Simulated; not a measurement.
# SeSm, r2SCAN0: a self-consistent calculation at fixed positions

Program: an electronic-structure code (development build), plane waves with its own PAW datasets. The cell is a known structure type with other elements put in, then strained and with its atoms displaced. It was generated, and needn't be a real material.

## Input

Lengths are in Å, energies in eV and positions fractional. Keys for the starting density, mixing and convergence are left out.

```yaml
crystal:
  lattice:
    - [0.012162, 2.97248, 2.988151]
    - [2.99142, 0.001997, 2.998317]
    - [3.011242, 3.002468, -0.017826]
  atoms:
    - { symbol: Se, position: [0.428435, 0.502226, 0.566596], spin: 0.0 }
    - { symbol: Sm, position: [0.949589, 0.069247, 0.960931], spin: 5.0 }
kpoints:
  mp_grid: { grid: [5, 5, 5], shift: [0, 0, 0] }
magnetization:
  spin_polarized: true
scf:
  occupations: { method: fermi_dirac }
hamiltonian:
  pseudopotentials: { kind: paw }
  xc: r2scan0
basis:
  ecutwfc: 500
```

## Result

- Free energy: -13737.7395 eV per cell, -6868.8698 eV per atom (its zero depends on the PAW datasets)
- Energy extrapolated to zero smearing: -13737.7394 eV per cell
- Valence electrons: 32
- k-points at the start of the run: 63
- Spin: collinear
- Total spin moment of the cell: about 6.0 μB

Electrons near each atom are the smooth valence density's integral over a sphere (radii in Å: Se 1.40, Sm 1.40). The spheres may overlap, only waves up to 11 Å⁻¹ are summed, and the values aren't ionic charges. The spin moments are the program's own, from other spheres that don't overlap.

| Atom | Electrons | Spin moment, μB |
|---|---|---|
| Se 1 | 15.32 | -0.06 |
| Sm 2 | 13.89 | 5.82 |

Long-wave Fourier components of the smooth valence density, as the integral over the cell of the density times exp(-iG·r), in electrons:

| h k l | d, Å | Re | Im |
|---|---|---|---|
| 0 0 1 | 3.484 | -1.22 | 7.35 |
| 1 1 1 | 3.456 | -2.06 | 1.06 |
| 0 1 0 | 3.453 | -2.91 | -4.05 |
| 1 0 0 | 3.438 | -1.29 | -2.09 |
| 1 1 0 | 3.002 | 18.8 | 3.62 |
| 0 1 1 | 2.995 | 18.7 | -6.29 |
| 1 0 1 | 2.986 | 18.4 | 5.03 |
| 0 1 -1 | 2.127 | 12.1 | -0.43 |
| 1 1 2 | 2.126 | 13.0 | -1.10 |
| 1 0 -1 | 2.123 | 11.1 | 6.69 |
| 1 2 1 | 2.118 | 13.7 | -1.73 |
| 2 1 1 | 2.107 | 12.5 | 6.13 |
| 1 -1 0 | 2.103 | 11.5 | 7.55 |
| 1 1 -1 | 1.817 | -0.41 | -6.84 |

This state isn't known to be the ground state. A hybrid can settle in a wrong state on a partly filled d or f shell, so these values are doubtful.
